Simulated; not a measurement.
# Ti4Al4, PBEsol: a self-consistent calculation at fixed positions

Program: an electronic-structure code (development build), plane waves with its own PAW datasets. The cell is strained, with displaced atoms. It was generated, and needn't be a real material.

## Input

Lengths are in Å, energies in eV and positions fractional. Keys for the starting density, mixing and convergence are left out.

```yaml
crystal:
  lattice:
    - [2.763225, 0.018405, -3.880217]
    - [-0.065864, 5.407313, -0.071769]
    - [2.804423, -0.084269, 3.909015]
  atoms:
    - { symbol: Ti, position: [0.009465, 0.05015, 0.026924] }
    - { symbol: Ti, position: [0.992139, 0.525792, 0.995953] }
    - { symbol: Ti, position: [0.525349, 0.993, 0.484917] }
    - { symbol: Ti, position: [0.488887, 0.49463, 0.502103] }
    - { symbol: Al, position: [0.021244, 0.266656, 0.535259] }
    - { symbol: Al, position: [0.002665, 0.759775, 0.497889] }
    - { symbol: Al, position: [0.506232, 0.234579, 0.007668] }
    - { symbol: Al, position: [0.514365, 0.74373, 0.980078] }
kpoints:
  mp_grid: { grid: [4, 4, 4], shift: [0.5, 0.5, 0.0] }
magnetization:
  spin_polarized: false
scf:
  occupations: { method: cold, width: 0.0894 }
  lower_state_search: "off"
hamiltonian:
  pseudopotentials: { kind: paw }
  xc: pbesol
basis:
  ecutwfc: 420
```

## Result

- Free energy: -11996.0830 eV per cell, -1499.5104 eV per atom (its zero depends on the PAW datasets)
- Energy extrapolated to zero smearing: -11996.0838 eV per cell
- Valence electrons: 60
- k-points at the start of the run: 32
- Spin: not polarised

Electrons near each atom are the smooth valence density's integral over a sphere (radii in Å: Ti 1.40, Al 1.40). The spheres may overlap, only waves up to 11 Å⁻¹ are summed, and the values aren't ionic charges.

| Atom | Electrons |
|---|---|
| Ti 1 | 11.21 |
| Ti 2 | 11.22 |
| Ti 3 | 11.19 |
| Ti 4 | 11.20 |
| Al 5 | 2.55 |
| Al 6 | 2.49 |
| Al 7 | 2.55 |
| Al 8 | 2.51 |

Long-wave Fourier components of the smooth valence density, as its integral over the cell times exp(-iG·r), in electrons:

| h k l | d, Å | Re | Im |
|---|---|---|---|
| 0 1 0 | 5.405 | -0.34 | -1.40 |
| 0 0 1 | 4.550 | -0.07 | -1.68 |
| 1 0 0 | 4.507 | 0.11 | 0.71 |
| 1 0 -1 | 3.893 | 30.1 | -0.11 |
| 0 1 -1 | 3.542 | 0.11 | 1.17 |
| 1 -1 0 | 3.468 | 0.16 | 2.34 |
| 1 1 0 | 3.454 | -0.79 | -0.27 |
| 0 1 1 | 3.422 | -0.64 | -3.76 |
| 1 1 -1 | 3.199 | -0.50 | -3.06 |
| 1 -1 -1 | 3.120 | -0.65 | -0.93 |
| 1 0 1 | 2.783 | 25.6 | -0.92 |
| 0 2 0 | 2.702 | 23.6 | -5.02 |
| 1 -1 1 | 2.499 | 0.01 | -1.72 |
| 1 1 1 | 2.451 | -0.73 | -3.31 |

This state isn't known to be the ground state.
